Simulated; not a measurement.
# Tl2Au6Rb4, a composed functional: a self-consistent calculation at fixed positions

Program: an electronic-structure code (development build), plane waves with its own PAW datasets. The cell matches entry 4302645 of the Crystallography Open Database, at 1.019 times its volume per atom.

## Input

Lengths are in Å, energies in eV and positions fractional. Keys for the starting density, mixing and convergence are left out.

```yaml
crystal:
  lattice:
    - [5.694398, 0.0, 0.0]
    - [0.0, 6.78285, 0.0]
    - [0.0, 0.0, 9.100111]
  atoms:
    - { symbol: Tl, position: [0.25, 0.5, 0.57444] }
    - { symbol: Tl, position: [0.75, 0.5, 0.42556] }
    - { symbol: Au, position: [0.25, 0.20949, 0.78478] }
    - { symbol: Au, position: [0.25, 0.79051, 0.78478] }
    - { symbol: Au, position: [0.75, 0.79051, 0.21522] }
    - { symbol: Au, position: [0.75, 0.20949, 0.21522] }
    - { symbol: Au, position: [0.0, 0.0, 0.0] }
    - { symbol: Au, position: [0.5, 0.0, 0.0] }
    - { symbol: Rb, position: [0.25, 0.0, 0.3741] }
    - { symbol: Rb, position: [0.75, 0.0, 0.6259] }
    - { symbol: Rb, position: [0.25, 0.5, 0.1328] }
    - { symbol: Rb, position: [0.75, 0.5, 0.8672] }
kpoints:
  mp_grid: { grid: [3, 3, 2], shift: [0.0, 0.0, 0.0] }
magnetization:
  spin_polarized: false
scf:
  occupations: { method: fermi_dirac }
  lower_state_search: "off"
hamiltonian:
  pseudopotentials: { kind: paw }
  xc: { exchange: r2scan, correlation: pbe }
basis:
  ecutwfc: 500
```

## Result

- Free energy: -114997.3160 eV per cell, -9583.1097 eV per atom (its zero depends on the PAW datasets)
- Energy extrapolated to zero smearing: -114997.2716 eV per cell
- Valence electrons: 176
- k-points at the start of the run: 8
- Spin: not polarised

Electrons near each atom are the smooth valence density's integral over a sphere (radii in Å: Tl 1.40, Au 1.40, Rb 1.40). The spheres may overlap, only waves up to 11 Å⁻¹ are summed, and the values aren't ionic charges.

| Atom | Electrons |
|---|---|
| Tl 1 | 11.34 |
| Tl 2 | 11.34 |
| Au 3 | 17.88 |
| Au 4 | 17.88 |
| Au 5 | 17.88 |
| Au 6 | 17.88 |
| Au 7 | 17.85 |
| Au 8 | 17.85 |
| Rb 9 | 7.48 |
| Rb 10 | 7.48 |
| Rb 11 | 7.48 |
| Rb 12 | 7.48 |

Long-wave Fourier components of the smooth valence density, as its integral over the cell times exp(-iG·r), in electrons:

| h k l | d, Å | Re | Im |
|---|---|---|---|
| 0 0 1 | 9.100 | 29.5 | 0.00 |
| 0 1 0 | 6.783 | 29.0 | 0.00 |
| 0 1 1 | 5.438 | 36.4 | 0.00 |
| 0 1 -1 | 5.438 | 36.4 | 0.00 |
| 1 0 1 | 4.827 | 51.9 | 0.00 |
| 1 0 -1 | 4.827 | -51.9 | 0.00 |
| 0 0 2 | 4.550 | -14.8 | 0.00 |
| 1 1 1 | 3.933 | 6.31 | 0.00 |
| 1 1 -1 | 3.933 | -6.31 | 0.00 |
| 1 -1 1 | 3.933 | 6.31 | 0.00 |
| 1 -1 -1 | 3.933 | -6.31 | 0.00 |
| 0 1 2 | 3.779 | 5.83 | 0.00 |
| 0 1 -2 | 3.779 | 5.83 | 0.00 |
| 1 0 2 | 3.555 | 9.47 | 0.00 |

This state isn't known to be the ground state.
